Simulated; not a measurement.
# Hf, r2SCANh: a self-consistent calculation at fixed positions

Program: an electronic-structure code (development build), plane waves with its own PAW datasets. The system is an isolated atom, molecule or cluster in a periodic box.

## Input

Lengths are in Å, energies in eV and positions fractional. Keys for the starting density, mixing and convergence are left out.

```yaml
crystal:
  lattice:
    - [10.230957, 0.0, 0.0]
    - [0.0, 10.230957, 0.0]
    - [0.0, 0.0, 10.230957]
  atoms:
    - { symbol: Hf, position: [0.5, 0.5, 0.5], spin: 2.0 }
kpoints:
  mp_grid: { grid: [1, 1, 1], shift: [0, 0, 0] }
magnetization:
  spin_polarized: true
scf:
  occupations: { method: fermi_dirac }
hamiltonian:
  pseudopotentials: { kind: paw }
  xc: r2scanh
basis:
  ecutwfc: 500
```

## Result

- Free energy: -15725.0658 eV per cell, -15725.0658 eV per atom (its zero depends on the PAW datasets)
- Energy extrapolated to zero smearing: -15725.0657 eV per cell
- Valence electrons: 26
- k-points at the start of the run: 1
- Spin: collinear
- Total spin moment of the cell: about 2.0 μB

Electrons near each atom are the smooth valence density's integral over a sphere (radii in Å: Hf 1.40). The spheres may overlap, only waves up to 11 Å⁻¹ are summed, and the values aren't ionic charges. The spin moments are the program's own, from other spheres that don't overlap.

| Atom | Electrons | Spin moment, μB |
|---|---|---|
| Hf 1 | 23.69 | 2.00 |

Long-wave Fourier components of the smooth valence density, as its integral over the cell times exp(-iG·r), in electrons:

| h k l | d, Å | Re | Im |
|---|---|---|---|
| 0 0 1 | 10.231 | -24.8 | 0.00 |
| 0 1 0 | 10.231 | -24.8 | 0.00 |
| 1 0 0 | 10.231 | -24.8 | 0.00 |
| 0 1 1 | 7.234 | 23.8 | 0.00 |
| 0 1 -1 | 7.234 | 23.8 | 0.00 |
| 1 0 1 | 7.234 | 23.8 | 0.00 |
| 1 0 -1 | 7.234 | 23.8 | 0.00 |
| 1 1 0 | 7.234 | 23.8 | 0.00 |
| 1 -1 0 | 7.234 | 23.8 | 0.00 |
| 1 1 1 | 5.907 | -22.8 | 0.00 |
| 1 1 -1 | 5.907 | -22.8 | 0.00 |
| 1 -1 1 | 5.907 | -22.8 | 0.00 |
| 1 -1 -1 | 5.907 | -22.8 | 0.00 |
| 0 0 2 | 5.115 | 22.0 | 0.00 |

This state isn't known to be the ground state.
